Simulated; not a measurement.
# Ru2Rh4, a composed functional: a self-consistent calculation at fixed positions

Program: an electronic-structure code (development build), plane waves with its own PAW datasets. The cell is a known structure type with other elements put in, at an estimated volume. It was generated, and needn't be a real material.

## Input

Lengths are in Å, energies in eV and positions fractional. Keys for the starting density, mixing and convergence are left out.

```yaml
crystal:
  lattice:
    - [0.0, 3.32395449, 3.32395449]
    - [3.32395449, 0.0, 3.32395449]
    - [3.32395449, 3.32395449, 0.0]
  atoms:
    - { symbol: Ru, position: [0.0, 0.0, 0.0] }
    - { symbol: Ru, position: [0.25, 0.25, 0.25] }
    - { symbol: Rh, position: [0.625, 0.625, 0.625] }
    - { symbol: Rh, position: [0.125, 0.625, 0.625] }
    - { symbol: Rh, position: [0.625, 0.625, 0.125] }
    - { symbol: Rh, position: [0.625, 0.125, 0.625] }
kpoints:
  mp_grid: { grid: [5, 5, 5], shift: [0.0, 0.0, 0.0] }
magnetization:
  spin_polarized: false
scf:
  occupations: { method: methfessel_paxton, width: 0.0651 }
  lower_state_search: "off"
hamiltonian:
  pseudopotentials: { kind: paw }
  xc:
    exchange: { pbe: { weight: 1.0, kappa: 1.19, mu: 0.2315 } }
    correlation: { pbe: { weight: 1.0, beta: 0.0743 } }
basis:
  ecutwfc: 420
```

## Result

- Free energy: -37430.8173 eV per cell, -6238.4695 eV per atom (its zero depends on the PAW datasets)
- Energy extrapolated to zero smearing: -37430.8154 eV per cell
- Valence electrons: 100
- k-points at the start of the run: 10
- Spin: not polarised

Electrons near each atom are the smooth valence density's integral over a sphere (radii in Å: Ru 1.40, Rh 1.40). The spheres may overlap, only waves up to 11 Å⁻¹ are summed, and the values aren't ionic charges.

| Atom | Electrons |
|---|---|
| Ru 1 | 15.26 |
| Ru 2 | 15.26 |
| Rh 3 | 17.37 |
| Rh 4 | 17.37 |
| Rh 5 | 17.37 |
| Rh 6 | 17.37 |

Long-wave Fourier components of the smooth valence density, as its integral over the cell times exp(-iG·r), in electrons:

| h k l | d, Å | Re | Im |
|---|---|---|---|
| 0 0 1 | 3.838 | -6.28 | 6.28 |
| 0 1 0 | 3.838 | -6.28 | 6.28 |
| 1 0 0 | 3.838 | -6.28 | 6.28 |
| 1 1 1 | 3.838 | -6.28 | -6.28 |
| 0 1 -1 | 2.350 | 14.6 | 0.00 |
| 1 0 -1 | 2.350 | 14.6 | 0.00 |
| 1 1 2 | 2.350 | 14.6 | 0.00 |
| 1 -1 0 | 2.350 | 14.6 | 0.00 |
| 1 2 1 | 2.350 | 14.6 | 0.00 |
| 2 1 1 | 2.350 | 14.6 | 0.00 |
| 0 1 2 | 2.004 | 15.2 | 15.2 |
| 0 2 1 | 2.004 | 15.2 | 15.2 |
| 1 0 2 | 2.004 | 15.2 | 15.2 |
| 1 1 -1 | 2.004 | 15.2 | -15.2 |

This state isn't known to be the ground state.
